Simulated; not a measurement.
# HfSn3, r2SCAN with spin-orbit coupling: a self-consistent calculation at fixed positions

Program: an electronic-structure code (development build), plane waves with its own PAW datasets. The cell is a known structure type with other elements put in, then strained and with its atoms displaced. It was generated, and needn't be a real material.

## Input

Lengths are in Å, energies in eV and positions fractional. Keys for the starting density, mixing and convergence are left out.

```yaml
crystal:
  lattice:
    - [4.55031, -0.002197, -0.00734]
    - [-0.002197, 4.583798, 0.013841]
    - [-0.00734, 0.013841, 4.612174]
  atoms:
    - { symbol: Hf, position: [0.002886, 0.981333, 0.999843] }
    - { symbol: Sn, position: [0.022297, 0.47752, 0.498526] }
    - { symbol: Sn, position: [0.516569, 0.984089, 0.527147] }
    - { symbol: Sn, position: [0.49125, 0.487503, 0.013607] }
kpoints:
  mp_grid: { grid: [4, 4, 4], shift: [0.0, 0.0, 0.5] }
magnetization:
  noncollinear: true
  spin_orbit: true
scf:
  occupations: { method: fermi_dirac, width: 0.0105 }
hamiltonian:
  pseudopotentials: { kind: paw_fr }
  xc: r2scan
basis:
  ecutwfc: 500
```

## Result

- Free energy: -33792.1188 eV per cell, -8448.0297 eV per atom (its zero depends on the PAW datasets)
- Energy extrapolated to zero smearing: -33792.1184 eV per cell
- Valence electrons: 68
- k-points at the start of the run: 32
- Spin: spinor wavefunctions, with every site's spin moment under 0.01 μB

Electrons near each atom are the smooth valence density's integral over a sphere (radii in Å: Hf 1.40, Sn 1.40). The spheres may overlap, only waves up to 11 Å⁻¹ are summed, and the values aren't ionic charges.

| Atom | Electrons |
|---|---|
| Hf 1 | 23.75 |
| Sn 2 | 12.27 |
| Sn 3 | 12.28 |
| Sn 4 | 12.28 |

Long-wave Fourier components of the smooth valence density, as its integral over the cell times exp(-iG·r), in electrons:

| h k l | d, Å | Re | Im |
|---|---|---|---|
| 0 0 1 | 4.612 | 10.7 | 0.85 |
| 0 1 0 | 4.584 | 10.5 | 1.22 |
| 1 0 0 | 4.550 | 10.5 | -1.35 |
| 0 1 1 | 3.261 | 9.20 | 4.15 |
| 1 0 -1 | 3.244 | 9.54 | 0.29 |
| 0 1 -1 | 3.241 | 9.61 | -0.52 |
| 1 0 1 | 3.234 | 9.12 | -1.24 |
| 1 -1 0 | 3.231 | 9.73 | 1.52 |
| 1 1 0 | 3.228 | 9.21 | 2.97 |
| 1 -1 -1 | 2.654 | 37.2 | -4.04 |
| 1 1 1 | 2.647 | 37.3 | 0.75 |
| 1 1 -1 | 2.642 | 37.1 | 4.25 |
| 1 -1 1 | 2.638 | 36.5 | -7.47 |
| 0 0 2 | 2.306 | 32.3 | -2.99 |

This state isn't known to be the ground state.
